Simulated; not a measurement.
# Ti2Sc2O4, PBE +U: a self-consistent calculation at fixed positions

Program: an electronic-structure code (development build), plane waves with its own PAW datasets. The cell is a known structure type with other elements put in, at an estimated volume. It was generated, and needn't be a real material.

## Input

Lengths are in Å, energies in eV and positions fractional. Keys for the starting density, mixing and convergence are left out.

```yaml
crystal:
  lattice:
    - [1.63656982, 2.83461892, 0.0]
    - [-1.63656982, 2.83461892, 0.0]
    - [0.0, 0.0, 11.60823011]
  atoms:
    - { symbol: Ti, position: [0.3333, 0.3334, 0.25], spin: 1, spin_axis: [-0.46612, -0.13594, 0.87421] }
    - { symbol: Ti, position: [0.6666, 0.6667, 0.75], spin: 1, spin_axis: [-0.67443, -0.25751, -0.69198] }
    - { symbol: Sc, position: [0.0, 0.0, 0.0] }
    - { symbol: Sc, position: [0.0, 0.0, 0.5] }
    - { symbol: O, position: [0.3333, 0.3334, 0.08945] }
    - { symbol: O, position: [0.6666, 0.6667, 0.58945] }
    - { symbol: O, position: [0.3333, 0.3334, 0.41055] }
    - { symbol: O, position: [0.6667, 0.6667, 0.91055] }
kpoints:
  mp_grid: { grid: [6, 6, 2], shift: [0.0, 0.0, 0.0] }
magnetization:
  noncollinear: true
  spin_orbit: false
scf:
  occupations: { method: cold, width: 0.0201 }
hamiltonian:
  pseudopotentials: { kind: paw }
  xc: pbe
  hubbard:
    projectors: all-electron-ortho-atomic
    sites: [{ species: Ti, l: d, u_eff: 3.31 }]
basis:
  ecutwfc: 420
```

## Result

- Free energy: -11547.0692 eV per cell, -1443.3837 eV per atom (its zero depends on the PAW datasets)
- Energy extrapolated to zero smearing: -11547.0692 eV per cell
- Valence electrons: 70
- k-points at the start of the run: 72
- Spin: spinor wavefunctions
- Total spin moment of the cell: about (-2.8, -1.0, 0.5) μB

Electrons near each atom are the smooth valence density's integral over a sphere (radii in Å: Ti 1.40, Sc 1.40, O 0.95). The spheres may overlap, only waves up to 11 Å⁻¹ are summed, and the values aren't ionic charges. The spin moments are the program's own, under a smooth weight round each atom that overlaps its neighbours', so an atom can show some of a neighbour's spin and they needn't add up to the total.

| Atom | Electrons | Spin moment (x, y, z), μB |
|---|---|---|
| Ti 1 | 11.39 | -0.98, -0.34, 0.16 |
| Ti 2 | 11.40 | -1.05, -0.36, 0.17 |
| Sc 3 | 9.92 | 0.06, 0.02, -0.01 |
| Sc 4 | 9.92 | 0.06, 0.02, -0.01 |
| O 5 | 5.80 | -0.04, -0.01, 0.01 |
| O 6 | 5.80 | -0.04, -0.01, 0.01 |
| O 7 | 5.80 | -0.04, -0.01, 0.01 |
| O 8 | 5.80 | -0.04, -0.01, 0.01 |

Eigenvalues of the Hubbard occupation matrices (spin and orbital together):

- Ti 1 3d: 0.04 0.05 0.08 0.08 0.09 0.09 0.33 0.36 0.66 0.84
- Ti 2 3d: 0.03 0.04 0.08 0.08 0.09 0.09 0.32 0.36 0.69 0.86

Long-wave Fourier components of the smooth valence density, as its integral over the cell times exp(-iG·r), in electrons:

| h k l | d, Å | Re | Im |
|---|---|---|---|
| 0 0 2 | 5.804 | 7.35 | 0.00 |
| 0 0 4 | 2.902 | 15.7 | 0.00 |
| 1 0 0 | 2.835 | -3.56 | 0.00 |
| 0 1 0 | 2.835 | -3.56 | 0.02 |
| 1 1 0 | 2.835 | -3.56 | 0.00 |
| 1 0 1 | 2.754 | -19.5 | -0.01 |
| 1 0 -1 | 2.754 | 19.5 | 0.02 |
| 0 1 1 | 2.754 | -19.5 | -0.01 |
| 0 1 -1 | 2.754 | 19.5 | 0.01 |
| 1 1 1 | 2.754 | 19.5 | -0.01 |
| 1 1 -1 | 2.754 | -19.5 | 0.01 |
| 0 1 2 | 2.547 | 13.6 | -0.01 |
| 0 1 -2 | 2.547 | 13.6 | -0.01 |
| 1 0 2 | 2.547 | 13.6 | 0.00 |

This state isn't known to be the ground state.
